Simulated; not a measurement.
# Ce2Ge2Os2, PBE: a self-consistent calculation at fixed positions

Program: an electronic-structure code (development build), plane waves with its own PAW datasets. The cell is a known structure type with other elements put in, then strained and with its atoms displaced. It was generated, and needn't be a real material.

## Input

Lengths are in Å, energies in eV and positions fractional. Keys for the starting density, mixing and convergence are left out.

```yaml
crystal:
  lattice:
    - [4.275305, -0.013988, 0.044841]
    - [-0.013988, 4.326575, 0.068157]
    - [0.074858, 0.11378, 7.399133]
  atoms:
    - { symbol: Ce, position: [0.242746, 0.291652, 0.711473] }
    - { symbol: Ce, position: [0.728421, 0.73957, 0.334509] }
    - { symbol: Ge, position: [0.267494, 0.269416, 0.174691] }
    - { symbol: Ge, position: [0.794964, 0.743, 0.859445] }
    - { symbol: Os, position: [0.717951, 0.228141, 0.015577] }
    - { symbol: Os, position: [0.267217, 0.758462, 0.009319] }
kpoints:
  mp_grid: { grid: [4, 4, 3], shift: [0.5, 0.5, 0.5] }
magnetization:
  spin_polarized: false
scf:
  occupations: { method: fermi_dirac }
  lower_state_search: "off"
hamiltonian:
  pseudopotentials: { kind: paw }
  xc: pbe
basis:
  ecutwfc: 420
```

## Result

- Free energy: -44511.5310 eV per cell, -7418.5885 eV per atom (its zero depends on the PAW datasets)
- Energy extrapolated to zero smearing: -44511.2895 eV per cell
- Valence electrons: 84
- k-points at the start of the run: 24
- Spin: not polarised

Electrons near each atom are the smooth valence density's integral over a sphere (radii in Å: Ce 1.40, Ge 1.40, Os 1.40). The spheres may overlap, only waves up to 11 Å⁻¹ are summed, and the values aren't ionic charges.

| Atom | Electrons |
|---|---|
| Ce 1 | 9.35 |
| Ce 2 | 9.30 |
| Ge 3 | 13.59 |
| Ge 4 | 13.61 |
| Os 5 | 15.14 |
| Os 6 | 15.13 |

Long-wave Fourier components of the smooth valence density, as its integral over the cell times exp(-iG·r), in electrons:

| h k l | d, Å | Re | Im |
|---|---|---|---|
| 0 0 1 | 7.395 | 35.7 | -2.70 |
| 0 1 0 | 4.325 | -1.99 | 0.38 |
| 1 0 0 | 4.275 | -2.40 | -0.63 |
| 0 1 1 | 3.785 | -5.27 | -0.26 |
| 1 0 1 | 3.735 | -7.51 | 4.58 |
| 0 0 2 | 3.698 | 4.39 | 1.03 |
| 0 1 -1 | 3.684 | 8.96 | 0.99 |
| 1 0 -1 | 3.668 | 4.25 | -4.77 |
| 1 -1 0 | 3.051 | 9.62 | -1.40 |
| 1 1 0 | 3.030 | -10.2 | 6.28 |
| 0 1 2 | 2.855 | -19.3 | 5.78 |
| 1 1 1 | 2.840 | 8.46 | 3.47 |
| 1 -1 -1 | 2.828 | -11.6 | -2.48 |
| 1 0 2 | 2.826 | -23.3 | 8.30 |

This state isn't known to be the ground state.
